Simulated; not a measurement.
# Ba2CaOsO6, r2SCAN: a self-consistent calculation at fixed positions

Program: an electronic-structure code (development build), plane waves with its own PAW datasets. The cell is strained, with displaced atoms. It was generated, and needn't be a real material.

## Input

Lengths are in Å, energies in eV and positions fractional. Keys for the starting density, mixing and convergence are left out.

```yaml
crystal:
  lattice:
    - [-0.016766, 4.134724, 4.178911]
    - [4.173974, -0.032086, 4.194231]
    - [4.152082, 4.128151, -0.010193]
  atoms:
    - { symbol: Ba, position: [0.221832, 0.252931, 0.2671] }
    - { symbol: Ba, position: [0.753085, 0.729389, 0.758143] }
    - { symbol: Ca, position: [0.493812, 0.505635, 0.490141] }
    - { symbol: Os, position: [0.986545, 0.02115, 0.988991] }
    - { symbol: O, position: [0.766882, 0.230206, 0.214838] }
    - { symbol: O, position: [0.25383, 0.762309, 0.221872] }
    - { symbol: O, position: [0.225053, 0.796051, 0.720634] }
    - { symbol: O, position: [0.802379, 0.233082, 0.740553] }
    - { symbol: O, position: [0.244559, 0.237524, 0.76858] }
    - { symbol: O, position: [0.807539, 0.734908, 0.229684] }
kpoints:
  mp_grid: { grid: [4, 4, 4], shift: [0.5, 0.0, 0.5] }
magnetization:
  spin_polarized: false
scf:
  occupations: { method: fermi_dirac }
  lower_state_search: "off"
hamiltonian:
  pseudopotentials: { kind: paw }
  xc: r2scan
basis:
  ecutwfc: 500
```

## Result

- Free energy: -28568.1551 eV per cell, -2856.8155 eV per atom (its zero depends on the PAW datasets)
- Energy extrapolated to zero smearing: -28568.0339 eV per cell
- Valence electrons: 82
- k-points at the start of the run: 32
- Spin: not polarised

Electrons near each atom are the smooth valence density's integral over a sphere (radii in Å: Ba 1.40, Ca 1.40, Os 1.40, O 0.95). The spheres may overlap, only waves up to 11 Å⁻¹ are summed, and the values aren't ionic charges.

| Atom | Electrons |
|---|---|
| Ba 1 | 7.39 |
| Ba 2 | 7.36 |
| Ca 3 | 8.94 |
| Os 4 | 15.74 |
| O 5 | 5.79 |
| O 6 | 5.69 |
| O 7 | 5.69 |
| O 8 | 5.81 |
| O 9 | 5.70 |
| O 10 | 5.70 |

Long-wave Fourier components of the smooth valence density, as the integral over the cell of the density times exp(-iG·r), in electrons:

| h k l | d, Å | Re | Im |
|---|---|---|---|
| 0 1 0 | 4.842 | 6.75 | -1.42 |
| 1 0 0 | 4.818 | 11.0 | 0.00 |
| 0 0 1 | 4.808 | 6.39 | 0.52 |
| 1 1 1 | 4.792 | 7.68 | -0.20 |
| 1 1 0 | 4.192 | 18.2 | -3.52 |
| 0 1 1 | 4.171 | 18.3 | 0.86 |
| 1 0 1 | 4.147 | 17.8 | 3.78 |
| 1 2 1 | 2.958 | 12.2 | -1.00 |
| 0 1 -1 | 2.957 | 11.4 | -3.71 |
| 1 0 -1 | 2.955 | 12.2 | 1.45 |
| 1 -1 0 | 2.955 | 12.1 | 1.00 |
| 2 1 1 | 2.939 | 12.6 | 7.82 |
| 1 1 2 | 2.928 | 12.4 | -2.97 |
| 1 2 0 | 2.531 | 3.56 | -1.46 |

This state isn't known to be the ground state.
